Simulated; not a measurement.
# Li2CaF8Hf, PBE: a self-consistent calculation at fixed positions

Program: an electronic-structure code (development build), plane waves with its own PAW datasets. The cell is strained, with displaced atoms. It was generated, and needn't be a real material.

## Input

Lengths are in Å, energies in eV and positions fractional. Keys for the starting density, mixing and convergence are left out.

```yaml
crystal:
  lattice:
    - [-0.155685, 4.974399, -0.118396]
    - [5.101952, -0.155685, 0.041633]
    - [2.430228, 2.531372, -5.236684]
  atoms:
    - { symbol: Li, position: [0.512807, 0.49809, 0.997586] }
    - { symbol: Ca, position: [0.995061, 0.0005, 0.011652] }
    - { symbol: F, position: [0.554617, 0.716226, 0.17334] }
    - { symbol: F, position: [0.310663, 0.71094, 0.826521] }
    - { symbol: F, position: [0.245842, 0.130203, 0.18175] }
    - { symbol: F, position: [0.874262, 0.431152, 0.798799] }
    - { symbol: F, position: [0.017314, 0.623766, 0.356912] }
    - { symbol: F, position: [0.405237, 0.349643, 0.613039] }
    - { symbol: F, position: [0.610541, 0.040204, 0.37368] }
    - { symbol: F, position: [0.987938, 0.021459, 0.626454] }
    - { symbol: Hf, position: [0.240342, 0.765373, 0.505194] }
    - { symbol: Li, position: [0.7341, 0.244642, 0.478786] }
kpoints:
  mp_grid: { grid: [4, 4, 4], shift: [0.0, 0.0, 0.0] }
magnetization:
  spin_polarized: false
scf:
  occupations: { method: fermi_dirac }
  lower_state_search: "off"
hamiltonian:
  pseudopotentials: { kind: paw }
  xc: pbe
basis:
  ecutwfc: 420
```

## Result

- Free energy: -24433.6723 eV per cell, -2036.1394 eV per atom (its zero depends on the PAW datasets)
- Energy extrapolated to zero smearing: -24433.6723 eV per cell
- Valence electrons: 98
- k-points at the start of the run: 36
- Spin: not polarised

Electrons near each atom are the smooth valence density's integral over a sphere (radii in Å: Li 1.40, Ca 1.40, F 0.96, Hf 1.40). The spheres may overlap, only waves up to 11 Å⁻¹ are summed, and the values aren't ionic charges.

| Atom | Electrons |
|---|---|
| Li 1 | 3.96 |
| Ca 2 | 8.63 |
| F 3 | 6.78 |
| F 4 | 6.76 |
| F 5 | 6.78 |
| F 6 | 6.78 |
| F 7 | 6.80 |
| F 8 | 6.75 |
| F 9 | 6.86 |
| F 10 | 6.77 |
| Hf 11 | 24.57 |
| Li 12 | 4.80 |

Long-wave Fourier components of the smooth valence density, as its integral over the cell times exp(-iG·r), in electrons:

| h k l | d, Å | Re | Im |
|---|---|---|---|
| 0 0 1 | 5.194 | -21.6 | -0.64 |
| 0 1 0 | 4.600 | 7.07 | 20.6 |
| 1 0 1 | 4.562 | 2.98 | 22.6 |
| 0 1 1 | 4.548 | 2.41 | -21.8 |
| 1 0 0 | 4.399 | 4.79 | -23.5 |
| 1 -1 0 | 3.669 | -13.9 | -2.59 |
| 1 1 1 | 3.451 | -11.5 | 0.92 |
| 1 -1 1 | 3.062 | 24.0 | 3.84 |
| 1 -1 -1 | 2.936 | 24.7 | 7.24 |
| 1 1 2 | 2.905 | 20.7 | 3.02 |
| 1 0 2 | 2.904 | -4.39 | -9.10 |
| 0 1 -1 | 2.883 | -4.96 | -2.41 |
| 0 1 2 | 2.845 | 0.98 | 4.34 |
| 1 1 0 | 2.845 | 23.6 | -1.60 |

This state isn't known to be the ground state.
